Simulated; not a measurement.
# Ti4C2S2, a composed functional: a self-consistent calculation at fixed positions

Program: an electronic-structure code (development build), plane waves with its own PAW datasets. The cell is a slab in vacuum. It was generated, and needn't be a real material.

## Input

Lengths are in Å, energies in eV and positions fractional. Keys for the starting density, mixing and convergence are left out.

```yaml
crystal:
  lattice:
    - [3.144644, 0.0, 0.0]
    - [-0.402965, 11.015424, 0.0]
    - [0.0, 0.0, 19.00441382]
  atoms:
    - { symbol: Ti, position: [0.446531, 0.096083, 0.44917463] }
    - { symbol: Ti, position: [0.960819, 0.592126, 0.50724435] }
    - { symbol: Ti, position: [0.36325, 0.381837, 0.44726452] }
    - { symbol: Ti, position: [0.898586, 0.912372, 0.50299173] }
    - { symbol: C, position: [0.448445, 0.9994, 0.54951624] }
    - { symbol: C, position: [0.418835, 0.505707, 0.55273548] }
    - { symbol: S, position: [0.914333, 0.251872, 0.50287022] }
    - { symbol: S, position: [0.427177, 0.738258, 0.45004957] }
kpoints:
  mp_grid: { grid: [6, 2, 1], shift: [0.0, 0.5, 0.0] }
magnetization:
  spin_polarized: false
scf:
  occupations: { method: fermi_dirac }
  lower_state_search: "off"
hamiltonian:
  pseudopotentials: { kind: paw }
  xc: { exchange: { rpw86: 0.85, rpbe: 0.15 }, correlation: pbe }
efield:
  axis: 3
  dipole_correction: true
basis:
  ecutwfc: 420
```

## Result

- Free energy: -12407.1287 eV per cell, -1550.8911 eV per atom (its zero depends on the PAW datasets)
- Energy extrapolated to zero smearing: -12407.0165 eV per cell
- Valence electrons: 68
- k-points at the start of the run: 6
- Spin: not polarised

Electrons near each atom are the smooth valence density's integral over a sphere (radii in Å: Ti 1.40, C 1.06, S 1.32). The spheres may overlap, only waves up to 11 Å⁻¹ are summed, and the values aren't ionic charges.

| Atom | Electrons |
|---|---|
| Ti 1 | 10.87 |
| Ti 2 | 11.17 |
| Ti 3 | 10.87 |
| Ti 4 | 11.13 |
| C 5 | 3.60 |
| C 6 | 3.53 |
| S 7 | 5.45 |
| S 8 | 5.35 |

Long-wave Fourier components of the smooth valence density, as the integral over the cell of the density times exp(-iG·r), in electrons:

| h k l | d, Å | Re | Im |
|---|---|---|---|
| 0 0 1 | 19.004 | -64.9 | -5.90 |
| 0 1 0 | 11.015 | 0.68 | -1.82 |
| 0 1 1 | 9.530 | -3.67 | 0.96 |
| 0 1 -1 | 9.530 | 2.25 | 1.78 |
| 0 0 2 | 9.502 | 56.4 | 10.5 |
| 0 1 2 | 7.195 | 6.26 | 0.65 |
| 0 1 -2 | 7.195 | -4.70 | -0.90 |
| 0 0 3 | 6.335 | -44.6 | -13.1 |
| 0 2 0 | 5.508 | 10.8 | -0.45 |
| 0 1 3 | 5.492 | -8.13 | -2.73 |
| 0 1 -3 | 5.492 | 6.41 | -0.61 |
| 0 2 1 | 5.290 | -9.95 | 2.94 |
| 0 2 -1 | 5.290 | -10.7 | -2.03 |
| 0 2 2 | 4.765 | 8.39 | -4.91 |

This state isn't known to be the ground state.
